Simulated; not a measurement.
# V2Rb2Rh6, BLYP: a self-consistent calculation at fixed positions

Program: an electronic-structure code (development build), plane waves with its own PAW datasets. The cell is a known structure type with other elements put in, at an estimated volume. It was generated, and needn't be a real material.

## Input

Lengths are in Å, energies in eV and positions fractional. Keys for the starting density, mixing and convergence are left out.

```yaml
crystal:
  lattice:
    - [6.454444, 0.0, 0.0]
    - [-3.227222, 5.589716, 0.0]
    - [0.0, 0.0, 5.47164]
  atoms:
    - { symbol: V, position: [0.0, 0.0, 0.0] }
    - { symbol: V, position: [0.0, 0.0, 0.5] }
    - { symbol: Rb, position: [0.3333, 0.6667, 0.75] }
    - { symbol: Rb, position: [0.6666, 0.3333, 0.25] }
    - { symbol: Rh, position: [0.1666, 0.3332, 0.25] }
    - { symbol: Rh, position: [0.8334, 0.1666, 0.75] }
    - { symbol: Rh, position: [0.6668, 0.8334, 0.25] }
    - { symbol: Rh, position: [0.8334, 0.6668, 0.75] }
    - { symbol: Rh, position: [0.1666, 0.8334, 0.25] }
    - { symbol: Rh, position: [0.3332, 0.1666, 0.75] }
kpoints:
  mp_grid: { grid: [3, 3, 4], shift: [0.0, 0.0, 0.5] }
magnetization:
  spin_polarized: false
scf:
  occupations: { method: cold, width: 0.1216 }
  lower_state_search: "off"
hamiltonian:
  pseudopotentials: { kind: paw }
  xc: blyp
basis:
  ecutwfc: 420
```

## Result

- Free energy: -50896.4509 eV per cell, -5089.6451 eV per atom (its zero depends on the PAW datasets)
- Energy extrapolated to zero smearing: -50896.4619 eV per cell
- Valence electrons: 146
- k-points at the start of the run: 8
- Spin: not polarised

Electrons near each atom are the smooth valence density's integral over a sphere (radii in Å: V 1.40, Rb 1.40, Rh 1.40). The spheres may overlap, only waves up to 11 Å⁻¹ are summed, and the values aren't ionic charges.

| Atom | Electrons |
|---|---|
| V 1 | 13.27 |
| V 2 | 13.27 |
| Rb 3 | 7.58 |
| Rb 4 | 7.58 |
| Rh 5 | 16.27 |
| Rh 6 | 16.27 |
| Rh 7 | 16.27 |
| Rh 8 | 16.27 |
| Rh 9 | 16.27 |
| Rh 10 | 16.27 |

Long-wave Fourier components of the smooth valence density, as its integral over the cell times exp(-iG·r), in electrons:

| h k l | d, Å | Re | Im |
|---|---|---|---|
| 0 1 0 | 5.590 | 30.3 | 0.00 |
| 1 0 0 | 5.590 | 30.3 | 0.00 |
| 1 -1 0 | 5.590 | 30.3 | 0.00 |
| 0 1 1 | 3.910 | 12.5 | 0.00 |
| 0 1 -1 | 3.910 | -12.5 | 0.00 |
| 1 0 1 | 3.910 | -12.5 | 0.00 |
| 1 0 -1 | 3.910 | 12.5 | 0.00 |
| 1 -1 1 | 3.910 | 12.5 | 0.00 |
| 1 -1 -1 | 3.910 | -12.5 | 0.00 |
| 1 1 0 | 3.227 | 3.76 | 0.00 |
| 1 -2 0 | 3.227 | 3.76 | 0.00 |
| 2 -1 0 | 3.227 | 3.76 | 0.01 |
| 0 2 0 | 2.795 | -18.2 | 0.00 |
| 2 0 0 | 2.795 | -18.2 | 0.00 |

This state isn't known to be the ground state.
